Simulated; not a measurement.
# Y4As4, PBE with spin-orbit coupling: a self-consistent calculation at fixed positions

Program: an electronic-structure code (development build), plane waves with its own PAW datasets. The cell is strained, with displaced atoms. It was generated, and needn't be a real material.

## Input

Lengths are in Å, energies in eV and positions fractional. Keys for the starting density, mixing and convergence are left out.

```yaml
crystal:
  lattice:
    - [-2.813413, 5.626235, 2.813123]
    - [2.813131, -2.813313, 5.626356]
    - [2.81325, 2.813116, -0.000159]
  atoms:
    - { symbol: "Y", position: [0.026572, 0.005878, 0.950115] }
    - { symbol: "Y", position: [0.018777, 0.520001, 0.510495] }
    - { symbol: "Y", position: [0.485678, 0.772604, 0.737384] }
    - { symbol: "Y", position: [0.481877, 0.210756, 0.237203] }
    - { symbol: As, position: [0.257944, 0.387775, 0.898491] }
    - { symbol: As, position: [0.238546, 0.8586, 0.362218] }
    - { symbol: As, position: [0.760366, 0.115996, 0.612206] }
    - { symbol: As, position: [0.750449, 0.634418, 0.156055] }
kpoints:
  mp_grid: { grid: [3, 3, 5], shift: [0.0, 0.0, 0.5] }
magnetization:
  noncollinear: true
  spin_orbit: true
scf:
  occupations: { method: fermi_dirac }
hamiltonian:
  pseudopotentials: { kind: paw_fr }
  xc: pbe
basis:
  ecutwfc: 420
```

## Result

- Free energy: -34833.2000 eV per cell, -4354.1500 eV per atom (its zero depends on the PAW datasets)
- Energy extrapolated to zero smearing: -34833.1777 eV per cell
- Valence electrons: 104
- k-points at the start of the run: 23
- Spin: spinor wavefunctions, with every site's spin moment under 0.01 μB

Electrons near each atom are the smooth valence density's integral over a sphere (radii in Å: Y 1.40, As 1.40). The spheres may overlap, only waves up to 11 Å⁻¹ are summed, and the values aren't ionic charges.

| Atom | Electrons |
|---|---|
| Y 1 | 9.02 |
| Y 2 | 9.04 |
| Y 3 | 9.06 |
| Y 4 | 8.97 |
| As 5 | 14.34 |
| As 6 | 14.62 |
| As 7 | 14.30 |
| As 8 | 14.19 |

Long-wave Fourier components of the smooth valence density, as its integral over the cell times exp(-iG·r), in electrons:

| h k l | d, Å | Re | Im |
|---|---|---|---|
| 0 1 0 | 6.786 | 2.92 | 3.90 |
| 1 0 0 | 6.497 | 1.14 | -4.34 |
| 1 -1 0 | 5.163 | -1.90 | 0.89 |
| 1 1 0 | 4.331 | -0.82 | 3.00 |
| 0 0 1 | 3.804 | -0.88 | -1.53 |
| 1 0 1 | 3.804 | -1.48 | -2.55 |
| 1 -1 1 | 3.393 | -1.02 | -0.70 |
| 0 2 0 | 3.393 | 0.22 | -3.28 |
| 0 1 1 | 3.393 | 0.79 | -1.11 |
| 0 1 -1 | 3.248 | -20.2 | -4.82 |
| 2 0 0 | 3.248 | -20.2 | 0.07 |
| 1 -2 0 | 3.248 | -20.2 | 1.12 |
| 1 1 1 | 3.248 | -19.5 | 3.68 |
| 2 -1 0 | 3.151 | -0.46 | 0.69 |

This state isn't known to be the ground state.
